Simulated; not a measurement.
# P4NbCs3Mn4, r2SCAN: a self-consistent calculation at fixed positions

Program: an electronic-structure code (development build), plane waves with its own PAW datasets. The cell is a crystal's, with a point defect. It was generated, and needn't be a real material.

## Input

Lengths are in Å, energies in eV and positions fractional. Keys for the starting density, mixing and convergence are left out.

```yaml
crystal:
  lattice:
    - [8.172571, 0.016035, -0.038497]
    - [0.008018, 4.093183, -0.023695]
    - [4.046993, -0.040352, 8.488597]
  atoms:
    - { symbol: P, position: [0.435726, 0.499362, 0.14022] }
    - { symbol: P, position: [0.932628, 0.499129, 0.157006] }
    - { symbol: P, position: [0.313224, 0.010098, 0.861944] }
    - { symbol: P, position: [0.84085, 0.990856, 0.849114] }
    - { symbol: Nb, position: [0.175843, 0.505903, 0.65509] }
    - { symbol: Cs, position: [0.687798, 0.516377, 0.656916] }
    - { symbol: Cs, position: [0.084471, 0.01244, 0.355104] }
    - { symbol: Cs, position: [0.579942, 0.988734, 0.343685] }
    - { symbol: Mn, position: [0.99462, 0.998137, 0.999413] }
    - { symbol: Mn, position: [0.49781, 0.994825, 0.001982] }
    - { symbol: Mn, position: [0.250597, 0.491294, 0.000197] }
    - { symbol: Mn, position: [0.761419, 0.505561, 0.000344] }
kpoints:
  mp_grid: { grid: [3, 5, 2], shift: [0.0, 0.5, 0.5] }
magnetization:
  spin_polarized: false
scf:
  occupations: { method: fermi_dirac }
  lower_state_search: "off"
hamiltonian:
  pseudopotentials: { kind: paw }
  xc: r2scan
basis:
  ecutwfc: 500
```

## Result

- Free energy: -40269.7234 eV per cell, -3355.8103 eV per atom (its zero depends on the PAW datasets)
- Energy extrapolated to zero smearing: -40269.4046 eV per cell
- Valence electrons: 120
- k-points at the start of the run: 15
- Spin: not polarised

Electrons near each atom are the smooth valence density's integral over a sphere (radii in Å: P 1.39, Nb 1.40, Cs 1.40, Mn 1.40). The spheres may overlap, only waves up to 11 Å⁻¹ are summed, and the values aren't ionic charges.

| Atom | Electrons |
|---|---|
| P 1 | 4.72 |
| P 2 | 4.66 |
| P 3 | 4.68 |
| P 4 | 4.66 |
| Nb 5 | 10.85 |
| Cs 6 | 6.73 |
| Cs 7 | 6.74 |
| Cs 8 | 6.74 |
| Mn 9 | 14.66 |
| Mn 10 | 14.57 |
| Mn 11 | 14.65 |
| Mn 12 | 14.56 |

Long-wave Fourier components of the smooth valence density, as its integral over the cell times exp(-iG·r), in electrons:

| h k l | d, Å | Re | Im |
|---|---|---|---|
| 0 0 1 | 8.507 | 48.0 | 3.39 |
| 1 0 0 | 7.393 | 3.85 | -3.75 |
| 1 0 1 | 7.340 | 2.34 | 5.00 |
| 1 0 -1 | 4.680 | -3.82 | -0.47 |
| 1 0 2 | 4.639 | -2.96 | -0.58 |
| 0 0 2 | 4.254 | 37.3 | -3.84 |
| 0 1 0 | 4.093 | -4.02 | 1.05 |
| 2 0 1 | 4.086 | 4.11 | 2.14 |
| 0 1 -1 | 3.705 | 2.67 | 8.72 |
| 2 0 0 | 3.697 | -2.79 | -5.73 |
| 0 1 1 | 3.672 | 1.37 | -8.92 |
| 2 0 2 | 3.670 | -1.08 | 11.5 |
| 1 1 0 | 3.594 | -4.22 | 2.58 |
| 1 -1 1 | 3.577 | -0.75 | -2.53 |

This state isn't known to be the ground state.
